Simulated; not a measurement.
# Gd4Ge4Ti4, PBE +U: a self-consistent calculation at fixed positions

Program: an electronic-structure code (development build), plane waves with its own PAW datasets. The cell matches entry 1521580 of the Crystallography Open Database, at 1.050 times its volume per atom.

## Input

Lengths are in Å, energies in eV and positions fractional. Keys for the starting density, mixing and convergence are left out.

```yaml
crystal:
  lattice:
    - [0.0, 0.0, 15.66387529]
    - [-4.12635178, 4.12635178, 0.0]
    - [2.06317589, 2.06317589, -7.83193765]
  atoms:
    - { symbol: Gd, position: [0.331, 0.0, 0.0], spin: 7.0 }
    - { symbol: Gd, position: [0.831, 0.5, 0.0], spin: 7.0 }
    - { symbol: Gd, position: [0.169, 0.5, 0.0], spin: 7.0 }
    - { symbol: Gd, position: [0.669, 0.0, 0.0], spin: 7.0 }
    - { symbol: Ge, position: [0.14, 0.0, 0.0] }
    - { symbol: Ge, position: [0.64, 0.5, 0.0] }
    - { symbol: Ge, position: [0.36, 0.5, 0.0] }
    - { symbol: Ge, position: [0.86, 0.0, 0.0] }
    - { symbol: Ti, position: [0.25, 0.25, 0.5], spin: 1.0 }
    - { symbol: Ti, position: [0.75, 0.75, 0.5], spin: 1.0 }
    - { symbol: Ti, position: [0.25, 0.75, 0.5], spin: 1.0 }
    - { symbol: Ti, position: [0.75, 0.25, 0.5], spin: 1.0 }
kpoints:
  mp_grid: { grid: [4, 3, 6], shift: [0.5, 0.0, 0.5] }
magnetization:
  spin_polarized: true
scf:
  occupations: { method: gaussian, width: 0.0146 }
hamiltonian:
  pseudopotentials: { kind: paw }
  xc: pbe
  hubbard:
    projectors: all-electron-ortho-atomic
    sites:
      - { species: Gd, l: f, u_eff: 3.65 }
      - { species: Ti, l: d, u_eff: 2.77 }
basis:
  ecutwfc: 420
```

## Result

- Free energy: -64505.2999 eV per cell, -5375.4417 eV per atom (its zero depends on the PAW datasets)
- Energy extrapolated to zero smearing: -64505.2998 eV per cell
- Valence electrons: 176
- k-points at the start of the run: 36 (the crystal's symmetry wasn't imposed)
- Spin: collinear
- Total spin moment of the cell: about 36.4 μB

Electrons near each atom are the smooth valence density's integral over a sphere (radii in Å: Gd 1.40, Ge 1.40, Ti 1.40). The spheres may overlap, only waves up to 11 Å⁻¹ are summed, and the values aren't ionic charges. The spin moments are the program's own, from other spheres that don't overlap.

| Atom | Electrons | Spin moment, μB |
|---|---|---|
| Gd 1 | 15.73 | 7.16 |
| Gd 2 | 15.73 | 7.16 |
| Gd 3 | 15.73 | 7.16 |
| Gd 4 | 15.73 | 7.16 |
| Ge 5 | 13.06 | -0.12 |
| Ge 6 | 13.06 | -0.12 |
| Ge 7 | 13.06 | -0.12 |
| Ge 8 | 13.06 | -0.12 |
| Ti 9 | 10.70 | 1.41 |
| Ti 10 | 10.70 | 1.36 |
| Ti 11 | 10.71 | 1.42 |
| Ti 12 | 10.71 | 1.43 |

Long-wave Fourier components of the smooth valence density, as its integral over the cell times exp(-iG·r), in electrons:

| h k l | d, Å | Re | Im |
|---|---|---|---|
| 2 0 -1 | 7.832 | -0.20 | 0.00 |
| 0 1 0 | 5.835 | 0.00 | -0.02 |
| 1 1 -1 | 3.990 | 3.52 | 0.00 |
| 1 -1 -1 | 3.990 | 3.55 | 0.00 |
| 1 1 0 | 3.990 | 3.55 | 0.00 |
| 1 -1 0 | 3.990 | 3.51 | 0.00 |
| 4 0 -2 | 3.916 | -29.4 | 0.00 |
| 3 1 -2 | 3.237 | 8.38 | 0.00 |
| 3 -1 -2 | 3.237 | 8.39 | 0.00 |
| 3 1 -1 | 3.237 | 8.39 | 0.00 |
| 3 -1 -1 | 3.237 | 8.36 | 0.00 |
| 0 0 1 | 2.918 | 50.4 | 0.00 |
| 0 2 0 | 2.918 | 50.4 | 0.00 |
| 5 0 -3 | 2.760 | 0.00 | -0.03 |

This state isn't known to be the ground state.
